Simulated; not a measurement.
# Zn3Ge, HSE06: a self-consistent calculation at fixed positions

Program: an electronic-structure code (development build), plane waves with its own PAW datasets. The system is an isolated atom, molecule or cluster in a periodic box.

## Input

Lengths are in Å, energies in eV and positions fractional. Keys for the starting density, mixing and convergence are left out.

```yaml
crystal:
  lattice:
    - [13.71969, 0.0, 0.0]
    - [0.0, 13.71969, 0.0]
    - [0.0, 0.0, 13.71969]
  atoms:
    - { symbol: Zn, position: [0.550687683, 0.587793658, 0.359648218] }
    - { symbol: Ge, position: [0.5, 0.5, 0.5] }
    - { symbol: Zn, position: [0.413725886, 0.350568825, 0.5] }
    - { symbol: Zn, position: [0.550687683, 0.587793658, 0.640351782] }
kpoints:
  mp_grid: { grid: [1, 1, 1], shift: [0, 0, 0] }
magnetization:
  spin_polarized: false
scf:
  occupations: { method: fermi_dirac }
hamiltonian:
  pseudopotentials: { kind: paw }
  xc: hse06
basis:
  ecutwfc: 420
```

## Result

- Free energy: -14246.8471 eV per cell, -3561.7118 eV per atom (its zero depends on the PAW datasets)
- Valence electrons: 50
- k-points at the start of the run: 1
- Spin: not polarised

Electrons near each atom are the smooth valence density's integral over a sphere (radii in Å: Zn 1.40, Ge 1.40). The spheres may overlap, only waves up to 11 Å⁻¹ are summed, and the values aren't ionic charges.

| Atom | Electrons |
|---|---|
| Zn 1 | 10.91 |
| Ge 2 | 12.85 |
| Zn 3 | 10.93 |
| Zn 4 | 10.91 |

Long-wave Fourier components of the smooth valence density, as its integral over the cell times exp(-iG·r), in electrons:

| h k l | d, Å | Re | Im |
|---|---|---|---|
| 0 0 1 | 13.720 | -40.5 | 0.00 |
| 0 1 0 | 13.720 | -40.7 | 2.80 |
| 1 0 0 | 13.720 | -45.9 | 1.28 |
| 0 1 1 | 9.701 | 32.8 | 1.59 |
| 0 1 -1 | 9.701 | 32.8 | 1.59 |
| 1 0 1 | 9.701 | 37.1 | 1.34 |
| 1 0 -1 | 9.701 | 37.1 | 1.34 |
| 1 1 0 | 9.701 | 29.4 | -6.06 |
| 1 -1 0 | 9.701 | 46.1 | 0.85 |
| 1 1 1 | 7.921 | -23.6 | -0.25 |
| 1 1 -1 | 7.921 | -23.6 | -0.25 |
| 1 -1 1 | 7.921 | -37.3 | 1.03 |
| 1 -1 -1 | 7.921 | -37.3 | 1.03 |
| 0 0 2 | 6.860 | 20.0 | 0.00 |

This state isn't known to be the ground state.
